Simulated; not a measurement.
# Ag3Ca3As3, r2SCAN: a self-consistent calculation at fixed positions

Program: an electronic-structure code (development build), plane waves with its own PAW datasets. The cell matches entry 7209305 of the Crystallography Open Database, at 0.999 times its volume per atom.

## Input

Lengths are in Å, energies in eV and positions fractional. Keys for the starting density, mixing and convergence are left out.

```yaml
crystal:
  lattice:
    - [7.20098, 0.0, 0.0]
    - [-3.60049, 6.236235, 0.0]
    - [0.0, 0.0, 4.26821]
  atoms:
    - { symbol: Ag, position: [0.2492, 0.0, 0.0] }
    - { symbol: Ag, position: [0.7508, 0.7508, 0.0] }
    - { symbol: Ag, position: [0.0, 0.2492, 0.0] }
    - { symbol: Ca, position: [0.5854, 0.0, 0.5] }
    - { symbol: Ca, position: [0.4146, 0.4146, 0.5] }
    - { symbol: Ca, position: [0.0, 0.5854, 0.5] }
    - { symbol: As, position: [0.3333, 0.6667, 0.0] }
    - { symbol: As, position: [0.6667, 0.3333, 0.0] }
    - { symbol: As, position: [0.0, 0.0, 0.5] }
kpoints:
  mp_grid: { grid: [3, 3, 4], shift: [0.0, 0.0, 0.0] }
magnetization:
  spin_polarized: false
scf:
  occupations: { method: cold, width: 0.0125 }
  lower_state_search: "off"
hamiltonian:
  pseudopotentials: { kind: paw }
  xc: r2scan
basis:
  ecutwfc: 500
```

## Result

- Free energy: -42878.6592 eV per cell, -4764.2955 eV per atom (its zero depends on the PAW datasets)
- Energy extrapolated to zero smearing: -42878.6592 eV per cell
- Valence electrons: 132
- k-points at the start of the run: 12
- Spin: not polarised

Electrons near each atom are the smooth valence density's integral over a sphere (radii in Å: Ag 1.40, Ca 1.40, As 1.40). The spheres may overlap, only waves up to 11 Å⁻¹ are summed, and the values aren't ionic charges.

| Atom | Electrons |
|---|---|
| Ag 1 | 18.09 |
| Ag 2 | 18.09 |
| Ag 3 | 18.09 |
| Ca 4 | 8.46 |
| Ca 5 | 8.45 |
| Ca 6 | 8.46 |
| As 7 | 14.20 |
| As 8 | 14.20 |
| As 9 | 14.16 |

Long-wave Fourier components of the smooth valence density, as its integral over the cell times exp(-iG·r), in electrons:

| h k l | d, Å | Re | Im |
|---|---|---|---|
| 0 1 0 | 6.236 | 11.2 | 0.00 |
| 1 0 0 | 6.236 | 11.2 | 0.00 |
| 1 -1 0 | 6.236 | 11.2 | 0.00 |
| 0 0 1 | 4.268 | 36.9 | 0.00 |
| 1 1 0 | 3.600 | 11.9 | -16.0 |
| 2 -1 0 | 3.600 | 11.9 | 16.0 |
| 1 -2 0 | 3.600 | 11.9 | -16.0 |
| 1 0 1 | 3.522 | -3.64 | 0.00 |
| 1 0 -1 | 3.522 | -3.64 | 0.00 |
| 0 1 1 | 3.522 | -3.64 | 0.00 |
| 0 1 -1 | 3.522 | -3.64 | 0.00 |
| 1 -1 1 | 3.522 | -3.65 | 0.00 |
| 1 -1 -1 | 3.522 | -3.65 | 0.00 |
| 0 2 0 | 3.118 | -1.84 | 0.00 |

This state isn't known to be the ground state.
